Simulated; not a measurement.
# Ti2O4, BLYP: a self-consistent calculation at fixed positions

Program: an electronic-structure code (development build), plane waves with its own PAW datasets. The cell is strained, with displaced atoms. It was generated, and needn't be a real material.

## Input

Lengths are in Å, energies in eV and positions fractional. Keys for the starting density, mixing and convergence are left out.

```yaml
crystal:
  lattice:
    - [-1.8945827, 2.00624679, 4.89834777]
    - [1.93922702, -1.89459626, 4.87171438]
    - [1.90684729, 1.90686085, -4.85396932]
  atoms:
    - { symbol: Ti, position: [0.99143426, 0.98652614, 0.97936866], spin: 1.0 }
    - { symbol: Ti, position: [0.77159416, 0.26086095, 0.52145414], spin: 1.0 }
    - { symbol: O, position: [0.18248359, 0.1755652, 0.99407423], spin: 0.0 }
    - { symbol: O, position: [0.92931973, 0.43027409, 0.49672931], spin: 0.0 }
    - { symbol: O, position: [0.57414208, 0.04926717, 0.47913865], spin: 0.0 }
    - { symbol: O, position: [0.82753311, 0.82141374, 0.98917632], spin: 0.0 }
kpoints:
  mp_grid: { grid: [5, 5, 6], shift: [0.0, 0.0, 0.5] }
magnetization:
  spin_polarized: true
scf:
  occupations: { method: fermi_dirac, width: 0.08 }
hamiltonian:
  pseudopotentials: { kind: paw }
  xc: blyp
basis:
  ecutwfc: 420
```

## Result

- Free energy: -7294.8542 eV per cell, -1215.8090 eV per atom (its zero depends on the PAW datasets)
- Energy extrapolated to zero smearing: -7294.8542 eV per cell
- Valence electrons: 48
- k-points at the start of the run: 75
- Spin: collinear, with every site's spin moment under 0.01 μB

Electrons near each atom are the smooth valence density's integral over a sphere (radii in Å: Ti 1.40, O 0.95). The spheres may overlap, only waves up to 11 Å⁻¹ are summed, and the values aren't ionic charges.

| Atom | Electrons |
|---|---|
| Ti 1 | 12.65 |
| Ti 2 | 12.33 |
| O 3 | 5.80 |
| O 4 | 5.88 |
| O 5 | 5.79 |
| O 6 | 5.92 |

Long-wave Fourier components of the smooth valence density, as its integral over the cell times exp(-iG·r), in electrons:

| h k l | d, Å | Re | Im |
|---|---|---|---|
| 1 1 -1 | 4.884 | 0.45 | 1.04 |
| 1 0 0 | 3.661 | 13.7 | 12.8 |
| 0 1 -1 | 3.604 | 12.1 | 11.6 |
| 0 1 0 | 3.590 | 12.1 | -11.0 |
| 1 0 -1 | 3.567 | 12.1 | -13.9 |
| 0 0 1 | 2.751 | 0.03 | 1.60 |
| 1 -1 0 | 2.734 | 0.06 | 0.56 |
| 2 1 -1 | 2.531 | -2.66 | 2.97 |
| 1 2 -1 | 2.496 | -0.53 | -0.39 |
| 1 2 -2 | 2.475 | -1.40 | 2.24 |
| 2 1 -2 | 2.474 | -1.99 | -0.81 |
| 2 2 -2 | 2.442 | 8.14 | -0.32 |
| 1 1 0 | 2.420 | 1.95 | -0.56 |
| 2 0 -1 | 2.395 | 3.01 | 0.01 |

This state isn't known to be the ground state.
